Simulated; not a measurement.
# YFeO2, HSE06: a self-consistent calculation at fixed positions

Program: an electronic-structure code (development build), plane waves with its own PAW datasets. The cell is a known structure type with other elements put in, then strained and with its atoms displaced. It was generated, and needn't be a real material.

## Input

Lengths are in Å, energies in eV and positions fractional. Keys for the starting density, mixing and convergence are left out.

```yaml
crystal:
  lattice:
    - [3.954137, 0.000311, -0.002789]
    - [0.000311, 3.964008, 0.004174]
    - [-0.002428, 0.003634, 3.441536]
  atoms:
    - { symbol: "Y", position: [0.448007, 0.492705, 0.554085] }
    - { symbol: Fe, position: [0.003174, 0.022971, 0.961044], spin: 4.0 }
    - { symbol: O, position: [0.497814, 0.990906, 0.97367] }
    - { symbol: O, position: [0.043986, 0.506553, 0.972137] }
kpoints:
  mp_grid: { grid: [3, 3, 3], shift: [0, 0, 0] }
magnetization:
  spin_polarized: true
scf:
  occupations: { method: fermi_dirac }
hamiltonian:
  pseudopotentials: { kind: paw }
  xc: hse06
basis:
  ecutwfc: 420
```

## Result

The hybrid ran on the mesh above. Its free energy and density were then corrected to a 5×5×5 mesh, by adding the change that a PBE run showed between the two meshes.

- Free energy: -9467.9356 eV per cell, -2366.9839 eV per atom (its zero depends on the PAW datasets)
- Valence electrons: 39
- k-points at the start of the run: 14
- Spin: collinear
- Total spin moment of the cell: about 3.6 μB

Electrons near each atom are the smooth valence density's integral over a sphere (radii in Å: Y 1.40, Fe 1.40, O 0.95). The spheres may overlap, only waves up to 11 Å⁻¹ are summed, and the values aren't ionic charges. The spin moments are the program's own, from other spheres that don't overlap.

| Atom | Electrons | Spin moment, μB |
|---|---|---|
| Y 1 | 8.82 | -0.05 |
| Fe 2 | 15.96 | 3.06 |
| O 3 | 5.75 | 0.07 |
| O 4 | 5.79 | 0.04 |

Long-wave Fourier components of the smooth valence density, as its integral over the cell times exp(-iG·r), in electrons:

| h k l | d, Å | Re | Im |
|---|---|---|---|
| 0 1 0 | 3.964 | 6.11 | -1.67 |
| 1 0 0 | 3.954 | 6.42 | -3.98 |
| 0 0 1 | 3.442 | 15.7 | 6.65 |
| 1 1 0 | 2.800 | 6.76 | 1.03 |
| 1 -1 0 | 2.799 | 7.06 | 3.95 |
| 0 1 1 | 2.602 | 14.4 | 0.13 |
| 1 0 -1 | 2.598 | 13.0 | -1.17 |
| 0 1 -1 | 2.596 | 13.6 | -1.82 |
| 1 0 1 | 2.594 | 14.5 | 1.10 |
| 1 -1 -1 | 2.174 | -0.12 | -0.96 |
| 1 1 1 | 2.172 | -0.98 | 0.32 |
| 1 1 -1 | 2.171 | -0.61 | -3.82 |
| 1 -1 1 | 2.169 | -1.62 | 3.30 |
| 0 2 0 | 1.982 | 16.8 | -2.07 |

This state isn't known to be the ground state. A hybrid can settle in a wrong state on a partly filled d or f shell, so these values are doubtful.
